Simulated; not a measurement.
# Sc6Sb2Fe, PBE: a self-consistent calculation at fixed positions

Program: an electronic-structure code (development build), plane waves with its own PAW datasets. The cell is strained, with displaced atoms. It was generated, and needn't be a real material.

## Input

Lengths are in Å, energies in eV and positions fractional. Keys for the starting density, mixing and convergence are left out.

```yaml
crystal:
  lattice:
    - [3.68771, 6.771923, 0.106204]
    - [-3.778293, 6.824221, -0.018714]
    - [0.064822, 0.026212, 4.048688]
  atoms:
    - { symbol: Sc, position: [0.223495, 0.789708, 0.99958] }
    - { symbol: Sc, position: [0.763967, 0.00623, 0.04509] }
    - { symbol: Sc, position: [0.035737, 0.207796, 0.001204] }
    - { symbol: Sb, position: [0.336689, 0.312568, 0.064936] }
    - { symbol: Sb, position: [0.692254, 0.677303, 0.991635] }
    - { symbol: Sc, position: [0.598192, 0.423911, 0.514796] }
    - { symbol: Sc, position: [0.365585, 0.016087, 0.533312] }
    - { symbol: Sc, position: [0.028361, 0.549151, 0.484099] }
    - { symbol: Fe, position: [0.979046, 0.997041, 0.491572] }
kpoints:
  mp_grid: { grid: [3, 3, 5], shift: [0.0, 0.5, 0.0] }
magnetization:
  spin_polarized: false
scf:
  occupations: { method: fermi_dirac }
  lower_state_search: "off"
hamiltonian:
  pseudopotentials: { kind: paw }
  xc: pbe
basis:
  ecutwfc: 420
```

## Result

- Free energy: -30268.0000 eV per cell, -3363.1111 eV per atom (its zero depends on the PAW datasets)
- Energy extrapolated to zero smearing: -30267.8525 eV per cell
- Valence electrons: 112
- k-points at the start of the run: 23
- Spin: not polarised

Electrons near each atom are the smooth valence density's integral over a sphere (radii in Å: Sc 1.40, Sb 1.40, Fe 1.40). The spheres may overlap, only waves up to 11 Å⁻¹ are summed, and the values aren't ionic charges.

| Atom | Electrons |
|---|---|
| Sc 1 | 9.62 |
| Sc 2 | 9.65 |
| Sc 3 | 9.67 |
| Sb 4 | 13.38 |
| Sb 5 | 13.25 |
| Sc 6 | 9.34 |
| Sc 7 | 9.53 |
| Sc 8 | 9.51 |
| Fe 9 | 15.68 |

Long-wave Fourier components of the smooth valence density, as its integral over the cell times exp(-iG·r), in electrons:

| h k l | d, Å | Re | Im |
|---|---|---|---|
| 1 1 0 | 6.797 | 2.99 | -1.01 |
| 0 1 0 | 6.581 | 10.5 | -2.87 |
| 1 0 0 | 6.503 | 10.3 | -2.36 |
| 0 0 1 | 4.047 | 7.75 | -5.19 |
| 1 2 0 | 3.897 | 22.1 | 1.54 |
| 2 1 0 | 3.849 | 13.2 | 4.56 |
| 1 -1 0 | 3.731 | 22.3 | -3.73 |
| 1 1 1 | 3.498 | -4.88 | 0.94 |
| 1 0 1 | 3.491 | -9.81 | -0.83 |
| 0 1 -1 | 3.482 | -0.14 | 1.59 |
| 1 1 -1 | 3.457 | -18.9 | -1.61 |
| 0 1 1 | 3.413 | -7.35 | 1.98 |
| 2 2 0 | 3.399 | 12.3 | 3.38 |
| 1 0 -1 | 3.383 | -7.23 | 1.63 |

This state isn't known to be the ground state.
